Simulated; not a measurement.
# O8As4Rb4, RPBE: a self-consistent calculation at fixed positions

Program: an electronic-structure code (development build), plane waves with its own PAW datasets. The cell matches entry 7222741 of the Crystallography Open Database, at 1.000 times its volume per atom.

## Input

Lengths are in Å, energies in eV and positions fractional. Keys for the starting density, mixing and convergence are left out.

```yaml
crystal:
  lattice:
    - [7.296472, 0.0, 0.0]
    - [0.0, 7.751439, 0.0]
    - [0.0, 0.0, 5.410608]
  atoms:
    - { symbol: O, position: [0.267, 0.0455, 0.25] }
    - { symbol: O, position: [0.733, 0.9545, 0.75] }
    - { symbol: O, position: [0.267, 0.4545, 0.75] }
    - { symbol: O, position: [0.733, 0.5455, 0.25] }
    - { symbol: As, position: [0.1463, 0.8635, 0.25] }
    - { symbol: As, position: [0.8537, 0.1365, 0.75] }
    - { symbol: As, position: [0.1463, 0.6365, 0.75] }
    - { symbol: As, position: [0.8537, 0.3635, 0.25] }
    - { symbol: Rb, position: [0.3615, 0.3967, 0.25] }
    - { symbol: Rb, position: [0.6385, 0.6033, 0.75] }
    - { symbol: Rb, position: [0.3615, 0.1033, 0.75] }
    - { symbol: Rb, position: [0.6385, 0.8967, 0.25] }
    - { symbol: O, position: [0.266, 0.75, 0.0] }
    - { symbol: O, position: [0.734, 0.25, 0.5] }
    - { symbol: O, position: [0.734, 0.25, 0.0] }
    - { symbol: O, position: [0.266, 0.75, 0.5] }
kpoints:
  mp_grid: { grid: [3, 3, 4], shift: [0.5, 0.5, 0.5] }
magnetization:
  spin_polarized: false
scf:
  occupations: { method: fermi_dirac }
  lower_state_search: "off"
hamiltonian:
  pseudopotentials: { kind: paw }
  xc: rpbe
basis:
  ecutwfc: 420
```

## Result

- Free energy: -37101.5837 eV per cell, -2318.8490 eV per atom (its zero depends on the PAW datasets)
- Energy extrapolated to zero smearing: -37101.5837 eV per cell
- Valence electrons: 144
- k-points at the start of the run: 8
- Spin: not polarised

Electrons near each atom are the smooth valence density's integral over a sphere (radii in Å: O 0.95, As 1.40, Rb 1.40). The spheres may overlap, only waves up to 11 Å⁻¹ are summed, and the values aren't ionic charges.

| Atom | Electrons |
|---|---|
| O 1 | 5.80 |
| O 2 | 5.80 |
| O 3 | 5.80 |
| O 4 | 5.80 |
| As 5 | 15.41 |
| As 6 | 15.41 |
| As 7 | 15.41 |
| As 8 | 15.41 |
| Rb 9 | 7.51 |
| Rb 10 | 7.51 |
| Rb 11 | 7.51 |
| Rb 12 | 7.51 |
| O 13 | 5.78 |
| O 14 | 5.78 |
| O 15 | 5.78 |
| O 16 | 5.78 |

Long-wave Fourier components of the smooth valence density, as its integral over the cell times exp(-iG·r), in electrons:

| h k l | d, Å | Re | Im |
|---|---|---|---|
| 1 0 0 | 7.296 | 8.82 | 0.00 |
| 1 1 0 | 5.313 | 33.8 | 0.00 |
| 1 -1 0 | 5.313 | -33.8 | 0.00 |
| 0 2 0 | 3.876 | -3.70 | 0.00 |
| 1 1 1 | 3.791 | -29.8 | 0.00 |
| 1 1 -1 | 3.791 | 29.8 | 0.00 |
| 1 -1 1 | 3.791 | -29.8 | 0.00 |
| 1 -1 -1 | 3.791 | 29.8 | 0.00 |
| 2 0 0 | 3.648 | -53.8 | 0.00 |
| 1 2 0 | 3.423 | -7.24 | 0.00 |
| 1 -2 0 | 3.423 | -7.24 | 0.00 |
| 2 1 0 | 3.301 | 38.8 | 0.00 |
| 2 -1 0 | 3.301 | -38.8 | 0.00 |
| 0 2 1 | 3.151 | 47.4 | 0.00 |

This state isn't known to be the ground state.
